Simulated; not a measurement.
# LaPd2H2, HSE06 with spin-orbit coupling: a self-consistent calculation at fixed positions

Program: an electronic-structure code (development build), plane waves with its own PAW datasets. The cell is a known structure type with other elements put in, at an estimated volume. It was generated, and needn't be a real material.

## Input

Lengths are in Å, energies in eV and positions fractional. Keys for the starting density, mixing and convergence are left out.

```yaml
crystal:
  lattice:
    - [0.0, 3.982773, 0.0]
    - [3.982773, 0.0, 0.0]
    - [1.991386, 1.991386, -4.592362]
  atoms:
    - { symbol: La, position: [0.0, 0.0, 0.0] }
    - { symbol: Pd, position: [0.75, 0.25, 0.5] }
    - { symbol: Pd, position: [0.25, 0.75, 0.5] }
    - { symbol: H, position: [0.375, 0.375, 0.25] }
    - { symbol: H, position: [0.625, 0.625, 0.75] }
kpoints:
  mp_grid: { grid: [3, 3, 2], shift: [0, 0, 0] }
magnetization:
  noncollinear: true
  spin_orbit: true
scf:
  occupations: { method: cold, width: 0.0133 }
hamiltonian:
  pseudopotentials: { kind: paw_fr }
  xc: hse06
basis:
  ecutwfc: 420
```

## Result

The hybrid ran on the mesh above. Its free energy and density were then corrected to a 5×5×4 mesh, by adding the change that a PBE run showed between the two meshes.

- Free energy: -20235.3076 eV per cell, -4047.0615 eV per atom (its zero depends on the PAW datasets)
- Valence electrons: 49
- k-points at the start of the run: 8
- Spin: spinor wavefunctions, with every site's spin moment under 0.01 μB

Electrons near each atom are the smooth valence density's integral over a sphere (radii in Å: La 1.40, Pd 1.40, H 0.66). The spheres may overlap, only waves up to 11 Å⁻¹ are summed, and the values aren't ionic charges.

| Atom | Electrons |
|---|---|
| La 1 | 8.19 |
| Pd 2 | 17.36 |
| Pd 3 | 17.36 |
| H 4 | 0.52 |
| H 5 | 0.52 |

Long-wave Fourier components of the smooth valence density, as its integral over the cell times exp(-iG·r), in electrons:

| h k l | d, Å | Re | Im |
|---|---|---|---|
| 0 0 1 | 4.592 | -22.9 | 0.00 |
| 0 1 0 | 3.654 | 4.24 | 0.00 |
| 1 0 0 | 3.654 | 4.24 | 0.00 |
| 0 1 1 | 3.654 | 4.24 | 0.00 |
| 1 0 1 | 3.654 | 4.24 | 0.00 |
| 1 1 1 | 2.816 | -17.4 | 0.00 |
| 1 -1 0 | 2.816 | -17.4 | 0.00 |
| 0 1 2 | 2.427 | 3.26 | 0.00 |
| 1 0 2 | 2.427 | 3.26 | 0.00 |
| 0 1 -1 | 2.427 | 3.26 | 0.00 |
| 1 0 -1 | 2.427 | 3.26 | 0.00 |
| 1 1 0 | 2.401 | 21.4 | 0.00 |
| 1 1 2 | 2.401 | 21.4 | 0.00 |
| 1 -1 1 | 2.401 | 21.4 | 0.00 |

This state isn't known to be the ground state.
